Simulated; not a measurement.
# Ga2Cl10, r2SCAN: a self-consistent calculation at fixed positions

Program: an electronic-structure code (development build), plane waves with its own PAW datasets. The cell is a known structure type with other elements put in, at an estimated volume. It was generated, and needn't be a real material.

## Input

Lengths are in Å, energies in eV and positions fractional. Keys for the starting density, mixing and convergence are left out.

```yaml
crystal:
  lattice:
    - [7.033739, 0.0, 0.0]
    - [0.0, 7.571938, 0.0]
    - [0.0, 0.0, 6.207318]
  atoms:
    - { symbol: Ga, position: [0.75, 0.25, 0.17415] }
    - { symbol: Ga, position: [0.25, 0.75, 0.82585] }
    - { symbol: Cl, position: [0.75, 0.95977, 0.17354] }
    - { symbol: Cl, position: [0.75, 0.54023, 0.17354] }
    - { symbol: Cl, position: [0.25, 0.04023, 0.82646] }
    - { symbol: Cl, position: [0.25, 0.45977, 0.82646] }
    - { symbol: Cl, position: [0.49257, 0.25, 0.3487] }
    - { symbol: Cl, position: [0.00743, 0.25, 0.3487] }
    - { symbol: Cl, position: [0.99257, 0.75, 0.6513] }
    - { symbol: Cl, position: [0.50743, 0.75, 0.6513] }
    - { symbol: Cl, position: [0.75, 0.25, 0.83623] }
    - { symbol: Cl, position: [0.25, 0.75, 0.16377] }
kpoints:
  mp_grid: { grid: [3, 3, 3], shift: [0.0, 0.5, 0.0] }
magnetization:
  spin_polarized: false
scf:
  occupations: { method: fermi_dirac, width: 0.0289 }
  lower_state_search: "off"
hamiltonian:
  pseudopotentials: { kind: paw }
  xc: r2scan
basis:
  ecutwfc: 500
```

## Result

- Free energy: -18420.6359 eV per cell, -1535.0530 eV per atom (its zero depends on the PAW datasets)
- Energy extrapolated to zero smearing: -18420.5861 eV per cell
- Valence electrons: 96
- k-points at the start of the run: 8
- Spin: not polarised

Electrons near each atom are the smooth valence density's integral over a sphere (radii in Å: Ga 1.40, Cl 1.28). The spheres may overlap, only waves up to 11 Å⁻¹ are summed, and the values aren't ionic charges.

| Atom | Electrons |
|---|---|
| Ga 1 | 13.06 |
| Ga 2 | 13.06 |
| Cl 3 | 6.10 |
| Cl 4 | 6.10 |
| Cl 5 | 6.10 |
| Cl 6 | 6.10 |
| Cl 7 | 6.19 |
| Cl 8 | 6.19 |
| Cl 9 | 6.19 |
| Cl 10 | 6.19 |
| Cl 11 | 6.20 |
| Cl 12 | 6.20 |

Long-wave Fourier components of the smooth valence density, as its integral over the cell times exp(-iG·r), in electrons:

| h k l | d, Å | Re | Im |
|---|---|---|---|
| 0 0 1 | 6.207 | 13.9 | 0.00 |
| 1 1 0 | 5.153 | 26.6 | 0.00 |
| 1 -1 0 | 5.153 | -26.6 | 0.00 |
| 0 1 1 | 4.800 | -22.8 | 0.00 |
| 0 1 -1 | 4.800 | 22.8 | 0.00 |
| 1 0 1 | 4.654 | 27.7 | 0.00 |
| 1 0 -1 | 4.654 | -27.7 | 0.00 |
| 1 1 1 | 3.965 | 12.5 | 0.00 |
| 1 1 -1 | 3.965 | 12.5 | 0.00 |
| 1 -1 1 | 3.965 | -12.5 | 0.00 |
| 1 -1 -1 | 3.965 | -12.5 | 0.00 |
| 0 2 0 | 3.786 | -31.2 | 0.00 |
| 2 0 0 | 3.517 | -27.5 | 0.00 |
| 0 2 1 | 3.232 | 2.42 | 0.00 |

This state isn't known to be the ground state.
